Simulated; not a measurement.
# Cu2Se8K2La4, r2SCAN: a self-consistent calculation at fixed positions

Program: an electronic-structure code (development build), plane waves with its own PAW datasets. The cell is a known structure type with other elements put in, then strained and with its atoms displaced. It was generated, and needn't be a real material.

## Input

Lengths are in Å, energies in eV and positions fractional. Keys for the starting density, mixing and convergence are left out.

```yaml
crystal:
  lattice:
    - [4.107385, -0.01359, 0.000621]
    - [2.077261, -7.131133, 0.014307]
    - [-0.002131, 0.027691, -13.99156]
  atoms:
    - { symbol: Cu, position: [0.836426, 0.337488, 0.749653] }
    - { symbol: Cu, position: [0.146151, 0.670764, 0.242099] }
    - { symbol: Se, position: [0.271136, 0.477254, 0.384146] }
    - { symbol: Se, position: [0.756772, 0.524823, 0.885614] }
    - { symbol: Se, position: [0.764018, 0.516549, 0.615921] }
    - { symbol: Se, position: [0.273597, 0.484009, 0.113077] }
    - { symbol: Se, position: [0.417113, 0.160968, 0.746452] }
    - { symbol: Se, position: [0.575105, 0.839937, 0.249623] }
    - { symbol: K, position: [0.115661, 0.793274, 0.749162] }
    - { symbol: K, position: [0.883686, 0.209241, 0.255374] }
    - { symbol: La, position: [0.373647, 0.270213, 0.942456] }
    - { symbol: La, position: [0.637896, 0.732196, 0.44199] }
    - { symbol: La, position: [0.632696, 0.742789, 0.063309] }
    - { symbol: La, position: [0.370542, 0.271932, 0.566259] }
    - { symbol: Se, position: [0.006049, 0.98955, 0.001226] }
    - { symbol: Se, position: [0.996095, 0.003972, 0.502239] }
kpoints:
  mp_grid: { grid: [5, 3, 2], shift: [0.0, 0.5, 0.5] }
magnetization:
  spin_polarized: false
scf:
  occupations: { method: fermi_dirac }
  lower_state_search: "off"
hamiltonian:
  pseudopotentials: { kind: paw }
  xc: r2scan
total_charge: 1
basis:
  ecutwfc: 500
```

## Result

- Free energy: -85267.0297 eV per cell, -5329.1894 eV per atom (its zero depends on the PAW datasets)
- Energy extrapolated to zero smearing: -85266.9380 eV per cell
- Valence electrons: 227
- k-points at the start of the run: 15
- Spin: not polarised

Electrons near each atom are the smooth valence density's integral over a sphere (radii in Å: Cu 1.40, Se 1.40, K 1.40, La 1.40). The spheres may overlap, only waves up to 11 Å⁻¹ are summed, and the values aren't ionic charges.

| Atom | Electrons |
|---|---|
| Cu 1 | 18.84 |
| Cu 2 | 18.83 |
| Se 3 | 15.24 |
| Se 4 | 15.27 |
| Se 5 | 15.35 |
| Se 6 | 15.33 |
| Se 7 | 15.31 |
| Se 8 | 15.32 |
| K 9 | 7.81 |
| K 10 | 7.81 |
| La 11 | 8.21 |
| La 12 | 8.21 |
| La 13 | 8.31 |
| La 14 | 8.33 |
| Se 15 | 15.22 |
| Se 16 | 15.19 |

Long-wave Fourier components of the smooth valence density, as its integral over the cell times exp(-iG·r), in electrons:

| h k l | d, Å | Re | Im |
|---|---|---|---|
| 0 0 1 | 13.992 | 0.60 | 0.37 |
| 0 1 0 | 7.124 | -31.1 | 1.33 |
| 0 0 2 | 6.996 | -18.5 | -3.87 |
| 0 1 -1 | 6.359 | -48.7 | 4.57 |
| 0 1 1 | 6.338 | 48.0 | 2.38 |
| 0 1 -2 | 5.001 | 15.9 | 0.57 |
| 0 1 2 | 4.982 | 18.2 | 0.41 |
| 0 0 3 | 4.664 | 0.55 | -0.04 |
| 1 1 0 | 3.954 | 7.91 | 1.46 |
| 1 0 0 | 3.940 | 12.9 | 0.84 |
| 0 1 -3 | 3.909 | 22.3 | -5.05 |
| 0 1 3 | 3.895 | -20.6 | -3.76 |
| 1 1 -1 | 3.806 | -35.4 | 3.95 |
| 1 1 1 | 3.803 | 36.8 | -1.17 |

This state isn't known to be the ground state.
